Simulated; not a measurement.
# B8F16, r2SCAN: a self-consistent calculation at fixed positions

Program: an electronic-structure code (development build), plane waves with its own PAW datasets. The cell is strained, with displaced atoms. It was generated, and needn't be a real material.

## Input

Lengths are in Å, energies in eV and positions fractional. Keys for the starting density, mixing and convergence are left out.

```yaml
crystal:
  lattice:
    - [5.597101, -0.080289, 0.157929]
    - [-0.095568, 6.705103, -0.112692]
    - [-1.860116, -0.132048, 9.711876]
  atoms:
    - { symbol: B, position: [0.630677, 0.071081, 0.253128] }
    - { symbol: B, position: [0.642959, 0.041449, 0.748883] }
    - { symbol: B, position: [0.852405, 0.554104, 0.008492] }
    - { symbol: B, position: [0.862172, 0.541791, 0.500399] }
    - { symbol: B, position: [0.369988, 0.9396, 0.234839] }
    - { symbol: B, position: [0.340705, 0.944957, 0.747723] }
    - { symbol: B, position: [0.147072, 0.439226, 0.512072] }
    - { symbol: B, position: [0.093856, 0.441133, 0.988396] }
    - { symbol: F, position: [0.70784, 0.21161, 0.313476] }
    - { symbol: F, position: [0.757593, 0.205349, 0.83536] }
    - { symbol: F, position: [0.78463, 0.691597, 0.398074] }
    - { symbol: F, position: [0.734077, 0.705493, 0.895123] }
    - { symbol: F, position: [0.256537, 0.814455, 0.166] }
    - { symbol: F, position: [0.251904, 0.805263, 0.683445] }
    - { symbol: F, position: [0.253188, 0.28222, 0.089141] }
    - { symbol: F, position: [0.256789, 0.293939, 0.602054] }
    - { symbol: F, position: [0.754937, 0.032691, 0.128127] }
    - { symbol: F, position: [0.775391, 0.018708, 0.654888] }
    - { symbol: F, position: [0.747647, 0.546652, 0.118045] }
    - { symbol: F, position: [0.76489, 0.529365, 0.594529] }
    - { symbol: F, position: [0.262796, 0.96429, 0.357901] }
    - { symbol: F, position: [0.258389, 0.97517, 0.870859] }
    - { symbol: F, position: [0.212773, 0.481441, 0.386725] }
    - { symbol: F, position: [0.243332, 0.456286, 0.904638] }
kpoints:
  mp_grid: { grid: [3, 3, 2], shift: [0.0, 0.0, 0.0] }
magnetization:
  spin_polarized: false
scf:
  occupations: { method: fermi_dirac }
  lower_state_search: "off"
hamiltonian:
  pseudopotentials: { kind: paw }
  xc: r2scan
basis:
  ecutwfc: 500
```

## Result

- Free energy: -14214.1160 eV per cell, -592.2548 eV per atom (its zero depends on the PAW datasets)
- Energy extrapolated to zero smearing: -14214.1160 eV per cell
- Valence electrons: 136
- k-points at the start of the run: 10
- Spin: not polarised

Electrons near each atom are the smooth valence density's integral over a sphere (radii in Å: B 1.15, F 0.96). The spheres may overlap, only waves up to 11 Å⁻¹ are summed, and the values aren't ionic charges.

| Atom | Electrons |
|---|---|
| B 1 | 5.65 |
| B 2 | 4.70 |
| B 3 | 4.17 |
| B 4 | 5.64 |
| B 5 | 5.67 |
| B 6 | 5.87 |
| B 7 | 4.27 |
| B 8 | 4.36 |
| F 9 | 7.01 |
| F 10 | 6.79 |
| F 11 | 6.76 |
| F 12 | 6.69 |
| F 13 | 6.99 |
| F 14 | 6.99 |
| F 15 | 6.68 |
| F 16 | 6.78 |
| F 17 | 6.74 |
| F 18 | 6.89 |
| F 19 | 6.83 |
| F 20 | 7.00 |
| F 21 | 6.80 |
| F 22 | 6.83 |
| F 23 | 6.80 |
| F 24 | 6.88 |

Long-wave Fourier components of the smooth valence density, as its integral over the cell times exp(-iG·r), in electrons:

| h k l | d, Å | Re | Im |
|---|---|---|---|
| 0 0 1 | 9.757 | 3.16 | -0.41 |
| 0 1 0 | 6.700 | 1.44 | -0.17 |
| 0 1 -1 | 5.608 | 3.12 | -3.19 |
| 1 0 0 | 5.524 | 1.53 | -0.04 |
| 0 1 1 | 5.442 | 3.76 | -0.07 |
| 1 0 -1 | 5.178 | -2.92 | -1.79 |
| 0 0 2 | 4.878 | -5.06 | 0.15 |
| 1 0 1 | 4.506 | -2.06 | 1.33 |
| 1 -1 0 | 4.335 | -10.3 | -4.24 |
| 1 1 0 | 4.193 | -12.7 | -1.61 |
| 1 -1 -1 | 4.127 | 6.26 | 0.17 |
| 1 1 -1 | 4.069 | 0.74 | -2.58 |
| 0 1 -2 | 4.006 | -25.7 | 0.91 |
| 1 0 -2 | 3.989 | 5.65 | -1.64 |

This state isn't known to be the ground state.
